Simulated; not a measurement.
# Cd6P4, PBE: a self-consistent calculation at fixed positions

Program: an electronic-structure code (development build), plane waves with its own PAW datasets. The cell is a known structure type with other elements put in, at an estimated volume. It was generated, and needn't be a real material.

## Input

Lengths are in Å, energies in eV and positions fractional. Keys for the starting density, mixing and convergence are left out.

```yaml
crystal:
  lattice:
    - [6.371919, 0.0, 0.0]
    - [0.0, 6.371919, 0.0]
    - [0.0, 0.0, 6.371919]
  atoms:
    - { symbol: Cd, position: [0.0, 0.5, 0.5] }
    - { symbol: Cd, position: [0.0, 0.5, 0.0] }
    - { symbol: Cd, position: [0.5, 0.0, 0.5] }
    - { symbol: Cd, position: [0.0, 0.0, 0.5] }
    - { symbol: Cd, position: [0.5, 0.0, 0.0] }
    - { symbol: Cd, position: [0.5, 0.5, 0.0] }
    - { symbol: P, position: [0.25, 0.25, 0.25] }
    - { symbol: P, position: [0.25, 0.75, 0.75] }
    - { symbol: P, position: [0.75, 0.75, 0.25] }
    - { symbol: P, position: [0.75, 0.25, 0.75] }
kpoints:
  mp_grid: { grid: [3, 3, 3], shift: [0.0, 0.0, 0.0] }
magnetization:
  spin_polarized: false
scf:
  occupations: { method: fermi_dirac }
  lower_state_search: "off"
hamiltonian:
  pseudopotentials: { kind: paw }
  xc: pbe
basis:
  ecutwfc: 420
```

## Result

- Free energy: -52548.1665 eV per cell, -5254.8166 eV per atom (its zero depends on the PAW datasets)
- Energy extrapolated to zero smearing: -52548.1162 eV per cell
- Valence electrons: 140
- k-points at the start of the run: 4
- Spin: not polarised

Electrons near each atom are the smooth valence density's integral over a sphere (radii in Å: Cd 1.40, P 1.39). The spheres may overlap, only waves up to 11 Å⁻¹ are summed, and the values aren't ionic charges.

| Atom | Electrons |
|---|---|
| Cd 1 | 18.67 |
| Cd 2 | 18.67 |
| Cd 3 | 18.67 |
| Cd 4 | 18.67 |
| Cd 5 | 18.67 |
| Cd 6 | 18.67 |
| P 7 | 4.33 |
| P 8 | 4.33 |
| P 9 | 4.33 |
| P 10 | 4.33 |

Long-wave Fourier components of the smooth valence density, as its integral over the cell times exp(-iG·r), in electrons:

| h k l | d, Å | Re | Im |
|---|---|---|---|
| 0 1 1 | 4.506 | -32.6 | 0.00 |
| 0 1 -1 | 4.506 | -32.6 | 0.00 |
| 1 0 1 | 4.506 | -32.6 | 0.00 |
| 1 0 -1 | 4.506 | -32.6 | 0.00 |
| 1 1 0 | 4.506 | -32.6 | 0.00 |
| 1 -1 0 | 4.506 | -32.6 | 0.00 |
| 1 1 1 | 3.679 | 0.00 | 10.3 |
| 1 1 -1 | 3.679 | 0.00 | -10.3 |
| 1 -1 1 | 3.679 | 0.00 | -10.3 |
| 1 -1 -1 | 3.679 | 0.00 | 10.3 |
| 0 0 2 | 3.186 | 75.8 | 0.00 |
| 0 2 0 | 3.186 | 75.8 | 0.00 |
| 2 0 0 | 3.186 | 75.8 | 0.00 |
| 1 1 2 | 2.601 | -24.2 | 0.00 |

This state isn't known to be the ground state.
